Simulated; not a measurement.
# Pb4Mg4Ba2, PBE: a self-consistent calculation at fixed positions

Program: an electronic-structure code (development build), plane waves with its own PAW datasets. The cell is strained, with displaced atoms. It was generated, and needn't be a real material.

## Input

Lengths are in Å, energies in eV and positions fractional. Keys for the starting density, mixing and convergence are left out.

```yaml
crystal:
  lattice:
    - [5.122458, -0.021438, 0.009238]
    - [-0.021438, 5.082201, -0.012204]
    - [0.022375, -0.029558, 12.346543]
  atoms:
    - { symbol: Pb, position: [0.022885, 0.505769, 0.874634] }
    - { symbol: Pb, position: [0.510472, 0.963763, 0.130721] }
    - { symbol: Mg, position: [0.993667, 0.019464, 0.003882] }
    - { symbol: Mg, position: [0.432863, 0.518713, 0.998636] }
    - { symbol: Mg, position: [0.974509, 0.510187, 0.631254] }
    - { symbol: Mg, position: [0.470527, 0.974072, 0.3654] }
    - { symbol: Ba, position: [0.977999, 0.495415, 0.237773] }
    - { symbol: Ba, position: [0.541397, 0.010918, 0.739006] }
    - { symbol: Pb, position: [0.943777, 0.985304, 0.470738] }
    - { symbol: Pb, position: [0.505582, 0.476698, 0.479722] }
kpoints:
  mp_grid: { grid: [4, 4, 2], shift: [0.0, 0.5, 0.5] }
magnetization:
  spin_polarized: false
scf:
  occupations: { method: fermi_dirac }
  lower_state_search: "off"
hamiltonian:
  pseudopotentials: { kind: paw }
  xc: pbe
basis:
  ecutwfc: 420
```

## Result

- Free energy: -67222.9349 eV per cell, -6722.2935 eV per atom (its zero depends on the PAW datasets)
- Energy extrapolated to zero smearing: -67222.8792 eV per cell
- Valence electrons: 116
- k-points at the start of the run: 16
- Spin: not polarised

Electrons near each atom are the smooth valence density's integral over a sphere (radii in Å: Pb 1.40, Mg 1.40, Ba 1.40). The spheres may overlap, only waves up to 11 Å⁻¹ are summed, and the values aren't ionic charges.

| Atom | Electrons |
|---|---|
| Pb 1 | 12.18 |
| Pb 2 | 12.17 |
| Mg 3 | 8.84 |
| Mg 4 | 8.93 |
| Mg 5 | 8.81 |
| Mg 6 | 8.99 |
| Ba 7 | 7.34 |
| Ba 8 | 7.32 |
| Pb 9 | 12.10 |
| Pb 10 | 12.08 |

Long-wave Fourier components of the smooth valence density, as its integral over the cell times exp(-iG·r), in electrons:

| h k l | d, Å | Re | Im |
|---|---|---|---|
| 0 0 1 | 12.346 | -1.41 | -4.77 |
| 0 0 2 | 6.173 | 23.1 | 4.81 |
| 1 0 0 | 5.122 | 0.17 | 2.54 |
| 0 1 0 | 5.082 | -0.32 | 3.58 |
| 1 0 1 | 4.737 | 1.88 | 7.33 |
| 1 0 -1 | 4.725 | 2.88 | -22.6 |
| 0 1 -1 | 4.707 | -3.45 | 17.5 |
| 0 1 1 | 4.692 | 1.17 | -15.1 |
| 0 0 3 | 4.115 | -3.37 | -7.97 |
| 1 0 2 | 3.949 | 4.45 | 2.30 |
| 1 0 -2 | 3.935 | -3.15 | -5.27 |
| 0 1 -2 | 3.933 | -2.11 | 2.27 |
| 0 1 2 | 3.914 | -0.25 | -3.05 |
| 1 -1 0 | 3.623 | -9.91 | 7.92 |

This state isn't known to be the ground state.
